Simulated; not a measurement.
# Rb4F4, PBE: a self-consistent calculation at fixed positions

Program: an electronic-structure code (development build), plane waves with its own PAW datasets. The cell is strained, with displaced atoms. It was generated, and needn't be a real material.

## Input

Lengths are in Å, energies in eV and positions fractional. Keys for the starting density, mixing and convergence are left out.

```yaml
crystal:
  lattice:
    - [-2.802292, -0.001621, 2.805481]
    - [2.806431, -5.621416, 2.81286]
    - [2.808679, 5.620423, 2.808626]
  atoms:
    - { symbol: Rb, position: [0.923485, 0.00369, 0.958301] }
    - { symbol: Rb, position: [0.030112, 0.523429, 0.575183] }
    - { symbol: Rb, position: [0.418856, 0.033287, 0.453044] }
    - { symbol: Rb, position: [0.504324, 0.504628, 0.03733] }
    - { symbol: F, position: [0.947902, 0.22937, 0.730485] }
    - { symbol: F, position: [0.001982, 0.769985, 0.182745] }
    - { symbol: F, position: [0.518444, 0.231115, 0.240691] }
    - { symbol: F, position: [0.487664, 0.758373, 0.756672] }
kpoints:
  mp_grid: { grid: [5, 3, 3], shift: [0.5, 0.5, 0.5] }
magnetization:
  spin_polarized: false
scf:
  occupations: { method: fermi_dirac }
  lower_state_search: "off"
hamiltonian:
  pseudopotentials: { kind: paw }
  xc: pbe
basis:
  ecutwfc: 420
```

## Result

- Free energy: -16311.9227 eV per cell, -2038.9903 eV per atom (its zero depends on the PAW datasets)
- Energy extrapolated to zero smearing: -16311.9227 eV per cell
- Valence electrons: 64
- k-points at the start of the run: 23
- Spin: not polarised

Electrons near each atom are the smooth valence density's integral over a sphere (radii in Å: Rb 1.40, F 0.96). The spheres may overlap, only waves up to 11 Å⁻¹ are summed, and the values aren't ionic charges.

| Atom | Electrons |
|---|---|
| Rb 1 | 7.55 |
| Rb 2 | 7.51 |
| Rb 3 | 7.54 |
| Rb 4 | 7.50 |
| F 5 | 6.70 |
| F 6 | 6.69 |
| F 7 | 6.70 |
| F 8 | 6.70 |

Long-wave Fourier components of the smooth valence density, as the integral over the cell of the density times exp(-iG·r), in electrons:

| h k l | d, Å | Re | Im |
|---|---|---|---|
| 0 1 0 | 6.489 | 2.95 | -0.37 |
| 0 0 1 | 6.488 | 3.39 | 1.95 |
| 0 1 -1 | 5.621 | 1.34 | 6.01 |
| 0 1 1 | 3.973 | -1.33 | 1.99 |
| 1 0 0 | 3.965 | -0.28 | 1.15 |
| 0 2 -1 | 3.390 | -2.17 | 2.98 |
| 0 1 -2 | 3.389 | -4.29 | -8.96 |
| 1 1 0 | 3.386 | 3.59 | 2.56 |
| 1 0 1 | 3.384 | -1.20 | 10.8 |
| 1 0 -1 | 3.383 | 2.08 | -0.64 |
| 1 -1 0 | 3.381 | -2.05 | -0.61 |
| 0 2 0 | 3.245 | -4.88 | -4.47 |
| 0 0 2 | 3.244 | -6.41 | -6.92 |
| 1 1 -1 | 3.241 | -3.82 | 3.50 |

This state isn't known to be the ground state.
